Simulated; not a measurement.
# F6Rb2Nd2, PBE: a self-consistent calculation at fixed positions

Program: an electronic-structure code (development build), plane waves with its own PAW datasets. The cell is a known structure type with other elements put in, at an estimated volume. It was generated, and needn't be a real material.

## Input

Lengths are in Å, energies in eV and positions fractional. Keys for the starting density, mixing and convergence are left out.

```yaml
crystal:
  lattice:
    - [8.95970098, 0.0, 0.0]
    - [0.0, 4.47985049, 0.0]
    - [0.0, 0.0, 4.47985049]
  atoms:
    - { symbol: F, position: [0.0, 0.5, 0.5] }
    - { symbol: F, position: [0.5, 0.5, 0.5] }
    - { symbol: F, position: [0.25, 0.0, 0.5] }
    - { symbol: F, position: [0.75, 0.0, 0.5] }
    - { symbol: F, position: [0.25, 0.5, 0.0] }
    - { symbol: F, position: [0.75, 0.5, 0.0] }
    - { symbol: Rb, position: [0.0, 0.0, 0.0] }
    - { symbol: Rb, position: [0.5, 0.0, 0.0] }
    - { symbol: Nd, position: [0.25, 0.5, 0.5] }
    - { symbol: Nd, position: [0.75, 0.5, 0.5] }
kpoints:
  mp_grid: { grid: [2, 4, 4], shift: [0.5, 0.5, 0.5] }
magnetization:
  spin_polarized: true
scf:
  occupations: { method: fermi_dirac }
hamiltonian:
  pseudopotentials: { kind: paw }
  xc: pbe
basis:
  ecutwfc: 420
```

## Result

- Free energy: -26060.2914 eV per cell, -2606.0291 eV per atom (its zero depends on the PAW datasets)
- Energy extrapolated to zero smearing: -26060.1799 eV per cell
- Valence electrons: 88
- k-points at the start of the run: 16 (the crystal's symmetry wasn't imposed)
- Spin: collinear
- Total spin moment of the cell: about 7.4 μB

Electrons near each atom are the smooth valence density's integral over a sphere (radii in Å: F 0.96, Rb 1.40, Nd 1.40). The spheres may overlap, only waves up to 11 Å⁻¹ are summed, and the values aren't ionic charges. The spin moments are the program's own, from other spheres that don't overlap.

| Atom | Electrons | Spin moment, μB |
|---|---|---|
| F 1 | 6.76 | 0.00 |
| F 2 | 6.76 | 0.00 |
| F 3 | 6.75 | 0.00 |
| F 4 | 6.75 | 0.00 |
| F 5 | 6.75 | 0.00 |
| F 6 | 6.75 | 0.00 |
| Rb 7 | 7.47 | 0.01 |
| Rb 8 | 7.47 | 0.01 |
| Nd 9 | 11.95 | 3.34 |
| Nd 10 | 11.95 | 3.34 |

Long-wave Fourier components of the smooth valence density, as its integral over the cell times exp(-iG·r), in electrons:

| h k l | d, Å | Re | Im |
|---|---|---|---|
| 0 0 1 | 4.480 | -20.0 | 0.00 |
| 0 1 0 | 4.480 | -20.0 | 0.00 |
| 2 0 0 | 4.480 | -20.0 | 0.00 |
| 0 1 1 | 3.168 | 12.0 | 0.00 |
| 0 1 -1 | 3.168 | 11.9 | 0.00 |
| 2 0 1 | 3.168 | 12.0 | 0.00 |
| 2 0 -1 | 3.168 | 12.0 | 0.00 |
| 2 1 0 | 3.168 | 12.0 | 0.00 |
| 2 -1 0 | 3.168 | 12.0 | 0.00 |
| 2 1 1 | 2.586 | 25.8 | 0.00 |
| 2 1 -1 | 2.586 | 25.8 | 0.00 |
| 2 -1 1 | 2.586 | 25.8 | 0.00 |
| 2 -1 -1 | 2.586 | 25.8 | 0.00 |
| 0 0 2 | 2.240 | 40.7 | 0.00 |

This state isn't known to be the ground state. An open f shell has many self-consistent states, and a run often ends in a higher one.
